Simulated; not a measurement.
# GeLiAl, HSE06: a self-consistent calculation at fixed positions

Program: an electronic-structure code (development build), plane waves with its own PAW datasets. The cell is a known structure type with other elements put in, at an estimated volume, with no exact symmetry. It was generated, and needn't be a real material.

## Input

Lengths are in Å, energies in eV and positions fractional. Keys for the starting density, mixing and convergence are left out.

```yaml
crystal:
  lattice:
    - [-0.04453855, 2.94640897, 2.93854216]
    - [3.00369795, -0.07227059, 2.9662742]
    - [2.95605598, 2.92649905, -0.02462863]
  atoms:
    - { symbol: Ge, position: [0.516548, 0.515457, 0.510214] }
    - { symbol: Li, position: [0.858187, 0.745309, 0.693682] }
    - { symbol: Al, position: [0.289103, 0.151587, 0.269005] }
kpoints:
  mp_grid: { grid: [3, 3, 3], shift: [0, 0, 0] }
magnetization:
  spin_polarized: false
scf:
  occupations: { method: gaussian, width: 0.0121 }
hamiltonian:
  pseudopotentials: { kind: paw }
  xc: hse06
basis:
  ecutwfc: 420
```

## Result

The hybrid ran on the mesh above. Its free energy and density were then corrected to a 5×5×5 mesh, by adding the change that a PBE run showed between the two meshes.

- Free energy: -5038.5094 eV per cell, -1679.5031 eV per atom (its zero depends on the PAW datasets)
- Valence electrons: 20
- k-points at the start of the run: 14
- Spin: not polarised

Electrons near each atom are the smooth valence density's integral over a sphere (radii in Å: Ge 1.40, Li 1.40, Al 1.40). The spheres may overlap, only waves up to 11 Å⁻¹ are summed, and the values aren't ionic charges.

| Atom | Electrons |
|---|---|
| Ge 1 | 13.27 |
| Li 2 | 3.03 |
| Al 3 | 2.14 |

Long-wave Fourier components of the smooth valence density, as the integral over the cell of the density times exp(-iG·r), in electrons:

| h k l | d, Å | Re | Im |
|---|---|---|---|
| 0 1 0 | 3.497 | -10.1 | 2.39 |
| 1 0 0 | 3.454 | -9.37 | 1.84 |
| 0 0 1 | 3.424 | -11.2 | 1.78 |
| 1 1 1 | 3.386 | -10.8 | 1.54 |
| 0 1 1 | 3.001 | 7.49 | -2.52 |
| 1 0 1 | 2.971 | 7.40 | -0.86 |
| 1 1 0 | 2.964 | 7.61 | -0.97 |
| 1 -1 0 | 2.145 | 8.66 | -0.95 |
| 0 1 -1 | 2.117 | 8.87 | -0.84 |
| 1 2 1 | 2.110 | 8.43 | -3.14 |
| 1 0 -1 | 2.108 | 8.24 | -1.60 |
| 2 1 1 | 2.080 | 7.75 | -3.92 |
| 1 1 2 | 2.080 | 8.59 | -2.34 |
| 0 2 1 | 1.825 | -5.73 | 0.35 |

This state isn't known to be the ground state.
